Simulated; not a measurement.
# F6TlCs3, HSE06: a self-consistent calculation at fixed positions

Program: an electronic-structure code (development build), plane waves with its own PAW datasets. The cell is strained, with displaced atoms. It was generated, and needn't be a real material.

## Input

Lengths are in Å, energies in eV and positions fractional. Keys for the starting density, mixing and convergence are left out.

```yaml
crystal:
  lattice:
    - [0.035044, 6.741138, 0.014329]
    - [6.819052, 0.035044, 0.075616]
    - [3.37337, 3.377919, -4.85494]
  atoms:
    - { symbol: F, position: [0.951788, 0.257366, 0.054413] }
    - { symbol: F, position: [0.303342, 0.963599, 0.034922] }
    - { symbol: F, position: [0.025932, 0.695526, 0.007911] }
    - { symbol: F, position: [0.740934, 0.05271, 0.967339] }
    - { symbol: Tl, position: [0.94409, 0.98558, 0.038672] }
    - { symbol: F, position: [0.205715, 0.210866, 0.542178] }
    - { symbol: F, position: [0.834116, 0.803111, 0.376769] }
    - { symbol: Cs, position: [0.508151, 0.499734, 0.01479] }
    - { symbol: Cs, position: [0.72513, 0.231219, 0.533686] }
    - { symbol: Cs, position: [0.288262, 0.753912, 0.438082] }
kpoints:
  mp_grid: { grid: [2, 2, 2], shift: [0, 0, 0] }
magnetization:
  spin_polarized: false
scf:
  occupations: { method: fermi_dirac }
hamiltonian:
  pseudopotentials: { kind: paw }
  xc: hse06
basis:
  ecutwfc: 420
```

## Result

The hybrid ran on the mesh above. Its free energy and density were then corrected to a 3×3×4 mesh, by adding the change that a PBE run showed between the two meshes.

- Free energy: -33323.2377 eV per cell, -3332.3238 eV per atom (its zero depends on the PAW datasets)
- Valence electrons: 82
- k-points at the start of the run: 8
- Spin: not polarised

Electrons near each atom are the smooth valence density's integral over a sphere (radii in Å: F 0.96, Tl 1.40, Cs 1.40). The spheres may overlap, only waves up to 11 Å⁻¹ are summed, and the values aren't ionic charges.

| Atom | Electrons |
|---|---|
| F 1 | 6.83 |
| F 2 | 6.76 |
| F 3 | 6.73 |
| F 4 | 7.05 |
| Tl 5 | 13.25 |
| F 6 | 6.71 |
| F 7 | 6.98 |
| Cs 8 | 6.70 |
| Cs 9 | 6.73 |
| Cs 10 | 6.76 |

Long-wave Fourier components of the smooth valence density, as its integral over the cell times exp(-iG·r), in electrons:

| h k l | d, Å | Re | Im |
|---|---|---|---|
| 0 1 0 | 5.655 | 19.0 | -0.30 |
| 1 0 0 | 5.564 | 16.7 | 4.33 |
| 1 0 1 | 5.543 | 12.4 | 1.20 |
| 0 1 1 | 5.539 | 18.6 | -0.36 |
| 0 0 1 | 4.899 | 18.8 | -9.25 |
| 1 1 1 | 4.818 | 13.5 | 1.41 |
| 1 -1 0 | 4.769 | 5.21 | 2.93 |
| 1 1 0 | 3.467 | 10.8 | 4.53 |
| 1 -1 1 | 3.439 | -2.40 | -0.78 |
| 0 2 1 | 3.409 | 31.5 | 0.31 |
| 1 1 2 | 3.404 | 1.04 | -2.35 |
| 1 -1 -1 | 3.396 | -1.32 | 5.15 |
| 2 0 1 | 3.370 | 31.3 | 4.84 |
| 0 1 -1 | 2.971 | 3.02 | 3.84 |

This state isn't known to be the ground state.
